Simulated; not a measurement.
# Ru2O4, PBE: a self-consistent calculation at fixed positions

Program: an electronic-structure code (development build), plane waves with its own PAW datasets. The cell is a known structure type with other elements put in, at an estimated volume. It was generated, and needn't be a real material.

## Input

Lengths are in Å, energies in eV and positions fractional. Keys for the starting density, mixing and convergence are left out.

```yaml
crystal:
  lattice:
    - [4.460577, 0.0, 0.0]
    - [0.0, 4.460577, 0.0]
    - [0.0, 0.0, 3.119423]
  atoms:
    - { symbol: Ru, position: [0.0, 0.0, 0.0], spin: 2.0 }
    - { symbol: Ru, position: [0.5, 0.5, 0.5], spin: 2.0 }
    - { symbol: O, position: [0.3077, 0.3077, 0.0] }
    - { symbol: O, position: [0.1923, 0.8077, 0.5] }
    - { symbol: O, position: [0.6923, 0.6923, 0.0] }
    - { symbol: O, position: [0.8077, 0.1923, 0.5] }
kpoints:
  mp_grid: { grid: [4, 4, 6], shift: [0.0, 0.0, 0.5] }
magnetization:
  spin_polarized: true
scf:
  occupations: { method: fermi_dirac, width: 0.1421 }
hamiltonian:
  pseudopotentials: { kind: paw }
  xc: pbe
basis:
  ecutwfc: 420
```

## Result

- Free energy: -14023.4600 eV per cell, -2337.2433 eV per atom (its zero depends on the PAW datasets)
- Energy extrapolated to zero smearing: -14023.3369 eV per cell
- Valence electrons: 56
- k-points at the start of the run: 18
- Spin: collinear, with every site's spin moment under 0.01 μB

Electrons near each atom are the smooth valence density's integral over a sphere (radii in Å: Ru 1.40, O 0.95). The spheres may overlap, only waves up to 11 Å⁻¹ are summed, and the values aren't ionic charges.

| Atom | Electrons |
|---|---|
| Ru 1 | 15.90 |
| Ru 2 | 15.90 |
| O 3 | 5.75 |
| O 4 | 5.75 |
| O 5 | 5.75 |
| O 6 | 5.75 |

Long-wave Fourier components of the smooth valence density, as its integral over the cell times exp(-iG·r), in electrons:

| h k l | d, Å | Re | Im |
|---|---|---|---|
| 1 1 0 | 3.154 | 22.0 | 0.00 |
| 1 -1 0 | 3.154 | 22.0 | 0.00 |
| 0 1 1 | 2.556 | 10.6 | 0.00 |
| 0 1 -1 | 2.556 | 10.6 | 0.00 |
| 1 0 1 | 2.556 | 10.6 | 0.00 |
| 1 0 -1 | 2.556 | 10.6 | 0.00 |
| 0 2 0 | 2.230 | 3.46 | 0.00 |
| 2 0 0 | 2.230 | 3.46 | 0.00 |
| 1 1 1 | 2.218 | -11.8 | 0.00 |
| 1 1 -1 | 2.218 | -11.8 | 0.00 |
| 1 -1 1 | 2.218 | 11.8 | 0.00 |
| 1 -1 -1 | 2.218 | 11.8 | 0.00 |
| 1 2 0 | 1.995 | 7.50 | 0.00 |
| 1 -2 0 | 1.995 | -7.50 | 0.00 |

This state isn't known to be the ground state.
